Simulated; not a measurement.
# K2Sb2Mn2, PBE: a self-consistent calculation at fixed positions

Program: an electronic-structure code (development build), plane waves with its own PAW datasets. The cell is strained, with displaced atoms. It was generated, and needn't be a real material.

## Input

Lengths are in Å, energies in eV and positions fractional. Keys for the starting density, mixing and convergence are left out.

```yaml
crystal:
  lattice:
    - [4.820994, -0.013216, -0.0319]
    - [-0.013216, 4.813738, 0.018008]
    - [-0.055964, 0.031593, 8.260214]
  atoms:
    - { symbol: K, position: [0.010224, 0.500691, 0.656098] }
    - { symbol: K, position: [0.506811, 0.004414, 0.348928] }
    - { symbol: Sb, position: [0.00831, 0.505207, 0.197229] }
    - { symbol: Sb, position: [0.517984, 0.008661, 0.803029] }
    - { symbol: Mn, position: [0.998389, 0.019203, 0.006156] }
    - { symbol: Mn, position: [0.489147, 0.50273, 0.998139] }
kpoints:
  mp_grid: { grid: [4, 4, 2], shift: [0.5, 0.0, 0.5] }
magnetization:
  spin_polarized: false
scf:
  occupations: { method: fermi_dirac }
  lower_state_search: "off"
hamiltonian:
  pseudopotentials: { kind: paw }
  xc: pbe
basis:
  ecutwfc: 420
```

## Result

- Free energy: -23839.5309 eV per cell, -3973.2551 eV per atom (its zero depends on the PAW datasets)
- Energy extrapolated to zero smearing: -23839.3138 eV per cell
- Valence electrons: 78
- k-points at the start of the run: 16
- Spin: not polarised

Electrons near each atom are the smooth valence density's integral over a sphere (radii in Å: K 1.40, Sb 1.40, Mn 1.40). The spheres may overlap, only waves up to 11 Å⁻¹ are summed, and the values aren't ionic charges.

| Atom | Electrons |
|---|---|
| K 1 | 7.84 |
| K 2 | 7.84 |
| Sb 3 | 13.07 |
| Sb 4 | 13.07 |
| Mn 5 | 13.97 |
| Mn 6 | 13.96 |

Long-wave Fourier components of the smooth valence density, as its integral over the cell times exp(-iG·r), in electrons:

| h k l | d, Å | Re | Im |
|---|---|---|---|
| 0 0 1 | 8.259 | 28.3 | -0.24 |
| 1 0 0 | 4.821 | 0.08 | -0.17 |
| 0 1 0 | 4.814 | -0.10 | -1.76 |
| 1 0 -1 | 4.188 | 1.35 | 10.8 |
| 0 1 1 | 4.173 | 0.45 | 8.73 |
| 0 1 -1 | 4.145 | -0.94 | -11.2 |
| 1 0 1 | 4.139 | -0.96 | -11.5 |
| 0 0 2 | 4.130 | 2.11 | -0.48 |
| 1 -1 0 | 3.416 | -8.72 | 3.61 |
| 1 1 0 | 3.397 | -8.43 | 2.60 |
| 1 -1 -1 | 3.173 | 21.8 | 2.70 |
| 1 0 -2 | 3.157 | 1.08 | 21.2 |
| 1 1 -1 | 3.146 | 22.1 | 0.00 |
| 0 1 2 | 3.146 | 0.77 | 19.1 |

This state isn't known to be the ground state.
